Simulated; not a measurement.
# Se4TiZr, PBE: a self-consistent calculation at fixed positions

Program: an electronic-structure code (development build), plane waves with its own PAW datasets. The cell is strained, with displaced atoms. It was generated, and needn't be a real material.

## Input

Lengths are in Å, energies in eV and positions fractional. Keys for the starting density, mixing and convergence are left out.

```yaml
crystal:
  lattice:
    - [6.155535, -0.015722, -0.102137]
    - [-0.009457, 3.759941, -0.098623]
    - [-0.103812, -0.166656, 6.285507]
  atoms:
    - { symbol: Se, position: [0.249668, 0.006463, 0.333143] }
    - { symbol: Se, position: [0.751813, 0.009217, 0.672949] }
    - { symbol: Ti, position: [0.989772, 0.02957, 0.99187] }
    - { symbol: Se, position: [0.24762, 0.512431, 0.831334] }
    - { symbol: Se, position: [0.753092, 0.496225, 0.16433] }
    - { symbol: Zr, position: [0.989541, 0.513413, 0.498414] }
kpoints:
  mp_grid: { grid: [3, 5, 3], shift: [0.0, 0.5, 0.0] }
magnetization:
  spin_polarized: false
scf:
  occupations: { method: fermi_dirac }
  lower_state_search: "off"
hamiltonian:
  pseudopotentials: { kind: paw }
  xc: pbe
basis:
  ecutwfc: 420
```

## Result

- Free energy: -28566.8019 eV per cell, -4761.1336 eV per atom (its zero depends on the PAW datasets)
- Energy extrapolated to zero smearing: -28566.7851 eV per cell
- Valence electrons: 88
- k-points at the start of the run: 23
- Spin: not polarised

Electrons near each atom are the smooth valence density's integral over a sphere (radii in Å: Se 1.40, Ti 1.40, Zr 1.40). The spheres may overlap, only waves up to 11 Å⁻¹ are summed, and the values aren't ionic charges.

| Atom | Electrons |
|---|---|
| Se 1 | 15.07 |
| Se 2 | 15.18 |
| Ti 3 | 10.83 |
| Se 4 | 15.05 |
| Se 5 | 15.13 |
| Zr 6 | 10.14 |

Long-wave Fourier components of the smooth valence density, as its integral over the cell times exp(-iG·r), in electrons:

| h k l | d, Å | Re | Im |
|---|---|---|---|
| 0 0 1 | 6.276 | 1.06 | 0.88 |
| 1 0 0 | 6.153 | 20.7 | 1.26 |
| 1 0 -1 | 4.469 | 1.31 | 0.35 |
| 1 0 1 | 4.322 | 0.71 | 1.26 |
| 0 1 0 | 3.756 | 0.97 | -1.50 |
| 0 1 -1 | 3.301 | -7.85 | -1.70 |
| 1 -1 0 | 3.215 | -0.49 | 0.92 |
| 1 1 0 | 3.197 | 2.33 | -0.85 |
| 0 1 1 | 3.150 | -9.30 | -0.58 |
| 0 0 2 | 3.138 | -9.61 | 1.05 |
| 2 0 0 | 3.076 | -30.9 | 2.05 |
| 1 1 -1 | 2.923 | 50.1 | -2.86 |
| 1 -1 1 | 2.894 | -25.6 | 1.79 |
| 1 0 -2 | 2.834 | -23.9 | -0.08 |

This state isn't known to be the ground state.
